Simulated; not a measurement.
# Tl2S4In2Se, PBE: a self-consistent calculation at fixed positions

Program: an electronic-structure code (development build), plane waves with its own PAW datasets. The cell is a crystal's, with a point defect. It was generated, and needn't be a real material.

## Input

Lengths are in Å, energies in eV and positions fractional. Keys for the starting density, mixing and convergence are left out.

```yaml
crystal:
  lattice:
    - [3.907191, 9.1e-05, -0.006161]
    - [-1.953517, 3.418704, 0.005871]
    - [-0.024112, 0.012607, 15.043897]
  atoms:
    - { symbol: Tl, position: [0.342564, 0.686463, 0.508687] }
    - { symbol: S, position: [0.979605, 0.003759, 0.330152] }
    - { symbol: S, position: [0.996285, 0.975225, 0.663379] }
    - { symbol: S, position: [0.330891, 0.647307, 0.168023] }
    - { symbol: S, position: [0.308838, 0.662416, 0.83141] }
    - { symbol: Tl, position: [0.993318, 0.990673, 0.992678] }
    - { symbol: In, position: [0.71303, 0.370361, 0.245498] }
    - { symbol: In, position: [0.660279, 0.338947, 0.74781] }
    - { symbol: Se, position: [0.716026, 0.32172, 0.431889] }
kpoints:
  mp_grid: { grid: [5, 5, 2], shift: [0.0, 0.0, 0.5] }
magnetization:
  spin_polarized: false
scf:
  occupations: { method: fermi_dirac }
  lower_state_search: "off"
hamiltonian:
  pseudopotentials: { kind: paw }
  xc: pbe
basis:
  ecutwfc: 420
```

## Result

- Free energy: -43161.5394 eV per cell, -4795.7266 eV per atom (its zero depends on the PAW datasets)
- Energy extrapolated to zero smearing: -43161.5114 eV per cell
- Valence electrons: 92
- k-points at the start of the run: 25
- Spin: not polarised

Electrons near each atom are the smooth valence density's integral over a sphere (radii in Å: Tl 1.40, S 1.32, In 1.40, Se 1.40). The spheres may overlap, only waves up to 11 Å⁻¹ are summed, and the values aren't ionic charges.

| Atom | Electrons |
|---|---|
| Tl 1 | 11.46 |
| S 2 | 5.46 |
| S 3 | 5.33 |
| S 4 | 5.38 |
| S 5 | 5.34 |
| Tl 6 | 11.12 |
| In 7 | 11.61 |
| In 8 | 11.48 |
| Se 9 | 15.31 |

Long-wave Fourier components of the smooth valence density, as its integral over the cell times exp(-iG·r), in electrons:

| h k l | d, Å | Re | Im |
|---|---|---|---|
| 0 0 1 | 15.044 | -14.2 | -5.35 |
| 0 0 2 | 7.522 | -1.41 | 9.79 |
| 0 0 3 | 5.015 | -4.44 | -9.60 |
| 0 0 4 | 3.761 | 25.6 | 13.0 |
| 0 1 0 | 3.419 | -7.70 | -10.2 |
| 1 0 0 | 3.392 | -1.66 | 15.0 |
| 1 -1 0 | 3.392 | -10.7 | -9.67 |
| 0 1 1 | 3.335 | 5.88 | 8.91 |
| 0 1 -1 | 3.333 | 14.6 | 1.53 |
| 1 -1 -1 | 3.312 | 17.0 | -1.62 |
| 1 0 -1 | 3.311 | 3.14 | -5.54 |
| 1 0 1 | 3.308 | 16.1 | -7.58 |
| 1 -1 1 | 3.307 | 13.7 | 6.85 |
| 0 1 2 | 3.114 | 17.5 | 7.83 |

This state isn't known to be the ground state.
